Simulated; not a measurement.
# Cu2Co4O8, PBE +U: a self-consistent calculation at fixed positions

Program: an electronic-structure code (development build), plane waves with its own PAW datasets. The cell is a known structure type with other elements put in, at an estimated volume. It was generated, and needn't be a real material.

## Input

Lengths are in Å, energies in eV and positions fractional. Keys for the starting density, mixing and convergence are left out.

```yaml
crystal:
  lattice:
    - [0.0, 4.09615015, 4.09615015]
    - [4.09615015, 0.0, 4.09615015]
    - [4.09615015, 4.09615015, 0.0]
  atoms:
    - { symbol: Cu, position: [0.0, 0.0, 0.0], spin: -1.0 }
    - { symbol: Cu, position: [0.25, 0.25, 0.25], spin: -1.0 }
    - { symbol: Co, position: [0.625, 0.625, 0.625], spin: 3.0 }
    - { symbol: Co, position: [0.125, 0.625, 0.625], spin: 3.0 }
    - { symbol: Co, position: [0.625, 0.625, 0.125], spin: 3.0 }
    - { symbol: Co, position: [0.625, 0.125, 0.625], spin: 3.0 }
    - { symbol: O, position: [0.384, 0.384, 0.384], spin: 0.0 }
    - { symbol: O, position: [0.402, 0.866, 0.866], spin: 0.0 }
    - { symbol: O, position: [0.384, 0.384, 0.848], spin: 0.0 }
    - { symbol: O, position: [0.866, 0.402, 0.866], spin: 0.0 }
    - { symbol: O, position: [0.848, 0.384, 0.384], spin: 0.0 }
    - { symbol: O, position: [0.866, 0.866, 0.866], spin: 0.0 }
    - { symbol: O, position: [0.384, 0.848, 0.384], spin: 0.0 }
    - { symbol: O, position: [0.866, 0.866, 0.402], spin: 0.0 }
kpoints:
  mp_grid: { grid: [4, 4, 4], shift: [0.0, 0.0, 0.0] }
magnetization:
  spin_polarized: true
scf:
  occupations: { method: gaussian, width: 0.0851 }
hamiltonian:
  pseudopotentials: { kind: paw }
  xc: pbe
  hubbard:
    projectors: all-electron-ortho-atomic
    sites:
      - { species: Co, l: d, u_eff: 2.87 }
      - { species: Cu, l: d, u_eff: 2.82 }
basis:
  ecutwfc: 420
```

## Result

- Free energy: -38279.2627 eV per cell, -2734.2331 eV per atom (its zero depends on the PAW datasets)
- Energy extrapolated to zero smearing: -38279.2471 eV per cell
- Valence electrons: 154
- k-points at the start of the run: 8
- Spin: collinear
- Total spin moment of the cell: about -2.0 μB

Electrons near each atom are the smooth valence density's integral over a sphere (radii in Å: Cu 1.40, Co 1.39, O 0.95). The spheres may overlap, only waves up to 11 Å⁻¹ are summed, and the values aren't ionic charges. The spin moments are the program's own, from other spheres that don't overlap.

| Atom | Electrons | Spin moment, μB |
|---|---|---|
| Cu 1 | 19.31 | -0.44 |
| Cu 2 | 19.31 | -0.44 |
| Co 3 | 17.35 | -0.02 |
| Co 4 | 17.35 | -0.02 |
| Co 5 | 17.35 | -0.02 |
| Co 6 | 17.35 | -0.02 |
| O 7 | 5.65 | -0.12 |
| O 8 | 5.65 | -0.12 |
| O 9 | 5.65 | -0.12 |
| O 10 | 5.65 | -0.12 |
| O 11 | 5.65 | -0.12 |
| O 12 | 5.65 | -0.12 |
| O 13 | 5.65 | -0.12 |
| O 14 | 5.65 | -0.12 |

Long-wave Fourier components of the smooth valence density, as its integral over the cell times exp(-iG·r), in electrons:

| h k l | d, Å | Re | Im |
|---|---|---|---|
| 0 0 1 | 4.730 | -6.59 | 6.59 |
| 0 1 0 | 4.730 | -6.59 | 6.59 |
| 1 0 0 | 4.730 | -6.59 | 6.59 |
| 1 1 1 | 4.730 | -6.59 | -6.59 |
| 0 1 -1 | 2.896 | 28.9 | 0.00 |
| 1 0 -1 | 2.896 | 28.9 | 0.00 |
| 1 1 2 | 2.896 | 28.9 | 0.00 |
| 1 2 1 | 2.896 | 28.9 | 0.00 |
| 1 -1 0 | 2.896 | 28.9 | 0.00 |
| 2 1 1 | 2.896 | 28.9 | 0.00 |
| 0 1 2 | 2.470 | 28.3 | 28.3 |
| 0 2 1 | 2.470 | 28.3 | 28.3 |
| 1 0 2 | 2.470 | 28.3 | 28.3 |
| 1 1 -1 | 2.470 | 28.3 | -28.3 |

This state isn't known to be the ground state.
